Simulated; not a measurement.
# ReI6K2, PBE: a self-consistent calculation at fixed positions

Program: an electronic-structure code (development build), plane waves with its own PAW datasets. The cell is a known structure type with other elements put in, then strained and with its atoms displaced. It was generated, and needn't be a real material.

## Input

Lengths are in Å, energies in eV and positions fractional. Keys for the starting density, mixing and convergence are left out.

```yaml
crystal:
  lattice:
    - [-0.01999, 5.704743, 5.737248]
    - [5.678187, -0.05096, 5.768219]
    - [5.58485, 5.642376, 0.042377]
  atoms:
    - { symbol: Re, position: [0.022012, 0.006477, 0.955288] }
    - { symbol: I, position: [0.800235, 0.189699, 0.233179] }
    - { symbol: I, position: [0.257548, 0.744187, 0.235871] }
    - { symbol: I, position: [0.232661, 0.778087, 0.754583] }
    - { symbol: I, position: [0.768493, 0.23251, 0.751754] }
    - { symbol: I, position: [0.240777, 0.228983, 0.762594] }
    - { symbol: I, position: [0.795147, 0.758198, 0.232309] }
    - { symbol: K, position: [0.279403, 0.238232, 0.246927] }
    - { symbol: K, position: [0.752972, 0.750973, 0.762431] }
kpoints:
  mp_grid: { grid: [3, 3, 3], shift: [0.5, 0.0, 0.5] }
magnetization:
  spin_polarized: false
scf:
  occupations: { method: fermi_dirac }
  lower_state_search: "off"
hamiltonian:
  pseudopotentials: { kind: paw }
  xc: pbe
basis:
  ecutwfc: 420
```

## Result

- Free energy: -59025.3595 eV per cell, -6558.3733 eV per atom (its zero depends on the PAW datasets)
- Energy extrapolated to zero smearing: -59025.1886 eV per cell
- Valence electrons: 135
- k-points at the start of the run: 14
- Spin: not polarised

Electrons near each atom are the smooth valence density's integral over a sphere (radii in Å: Re 1.40, I 1.40, K 1.40). The spheres may overlap, only waves up to 11 Å⁻¹ are summed, and the values aren't ionic charges.

| Atom | Electrons |
|---|---|
| Re 1 | 13.75 |
| I 2 | 15.16 |
| I 3 | 15.09 |
| I 4 | 15.24 |
| I 5 | 15.15 |
| I 6 | 15.18 |
| I 7 | 15.13 |
| K 8 | 7.78 |
| K 9 | 7.78 |

Long-wave Fourier components of the smooth valence density, as the integral over the cell of the density times exp(-iG·r), in electrons:

| h k l | d, Å | Re | Im |
|---|---|---|---|
| 0 1 0 | 6.638 | 25.7 | 0.59 |
| 1 0 0 | 6.590 | 24.0 | -2.92 |
| 1 1 1 | 6.559 | 23.2 | 1.15 |
| 0 0 1 | 6.494 | 19.5 | 3.55 |
| 1 1 0 | 5.731 | 27.7 | 0.47 |
| 1 0 1 | 5.698 | 26.3 | 0.28 |
| 0 1 1 | 5.640 | 28.3 | 3.99 |
| 1 -1 0 | 4.049 | 0.92 | 1.89 |
| 1 2 1 | 4.046 | 0.76 | -0.33 |
| 2 1 1 | 4.045 | -0.83 | 0.78 |
| 0 1 -1 | 4.036 | -2.88 | -2.51 |
| 1 0 -1 | 3.994 | -1.17 | -1.68 |
| 1 1 2 | 3.969 | -2.46 | -2.14 |
| 1 2 0 | 3.466 | 9.80 | -1.02 |

This state isn't known to be the ground state.
